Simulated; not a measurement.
# O6HfSr2Re, PBE: a self-consistent calculation at fixed positions

Program: an electronic-structure code (development build), plane waves with its own PAW datasets. The cell is a known structure type with other elements put in, then strained and with its atoms displaced. It was generated, and needn't be a real material.

## Input

Lengths are in Å, energies in eV and positions fractional. Keys for the starting density, mixing and convergence are left out.

```yaml
crystal:
  lattice:
    - [0.077228, 4.094594, 4.174455]
    - [3.947629, 0.103691, 4.147993]
    - [3.925528, 4.04603, 0.125792]
  atoms:
    - { symbol: O, position: [0.737882, 0.265842, 0.203654] }
    - { symbol: O, position: [0.300601, 0.757677, 0.194511] }
    - { symbol: O, position: [0.261126, 0.704901, 0.785733] }
    - { symbol: O, position: [0.794617, 0.235099, 0.699895] }
    - { symbol: O, position: [0.194315, 0.323437, 0.731739] }
    - { symbol: O, position: [0.803706, 0.724316, 0.273898] }
    - { symbol: Hf, position: [0.444364, 0.537568, 0.501833] }
    - { symbol: Sr, position: [0.282174, 0.322312, 0.190579] }
    - { symbol: Sr, position: [0.761827, 0.767053, 0.738524] }
    - { symbol: Re, position: [0.964017, 0.009854, 0.047069] }
kpoints:
  mp_grid: { grid: [4, 4, 4], shift: [0.0, 0.5, 0.0] }
magnetization:
  spin_polarized: false
scf:
  occupations: { method: fermi_dirac }
  lower_state_search: "off"
hamiltonian:
  pseudopotentials: { kind: paw }
  xc: pbe
basis:
  ecutwfc: 420
```

## Result

- Free energy: -37088.7718 eV per cell, -3708.8772 eV per atom (its zero depends on the PAW datasets)
- Energy extrapolated to zero smearing: -37088.6791 eV per cell
- Valence electrons: 97
- k-points at the start of the run: 32
- Spin: not polarised

Electrons near each atom are the smooth valence density's integral over a sphere (radii in Å: O 0.95, Hf 1.40, Sr 1.40, Re 1.40). The spheres may overlap, only waves up to 11 Å⁻¹ are summed, and the values aren't ionic charges.

| Atom | Electrons |
|---|---|
| O 1 | 6.03 |
| O 2 | 5.86 |
| O 3 | 5.90 |
| O 4 | 5.64 |
| O 5 | 5.78 |
| O 6 | 5.79 |
| Hf 7 | 25.28 |
| Sr 8 | 8.22 |
| Sr 9 | 8.11 |
| Re 10 | 14.99 |

Long-wave Fourier components of the smooth valence density, as its integral over the cell times exp(-iG·r), in electrons:

| h k l | d, Å | Re | Im |
|---|---|---|---|
| 1 1 1 | 4.738 | -6.51 | -3.90 |
| 1 0 0 | 4.616 | -7.31 | -4.64 |
| 0 1 0 | 4.581 | -16.4 | 5.25 |
| 0 0 1 | 4.548 | -7.19 | -2.20 |
| 1 1 0 | 4.095 | 29.4 | 8.72 |
| 1 0 1 | 4.016 | 25.7 | 4.84 |
| 0 1 1 | 3.897 | 26.4 | -7.16 |
| 2 1 1 | 2.922 | 24.0 | 9.79 |
| 1 2 1 | 2.858 | 23.8 | -6.24 |
| 0 1 -1 | 2.815 | 22.6 | -1.71 |
| 1 1 2 | 2.815 | 24.3 | -7.52 |
| 1 0 -1 | 2.789 | 19.8 | 1.69 |
| 1 -1 0 | 2.778 | 19.8 | 17.1 |
| 2 2 1 | 2.500 | -12.8 | -0.95 |

This state isn't known to be the ground state.
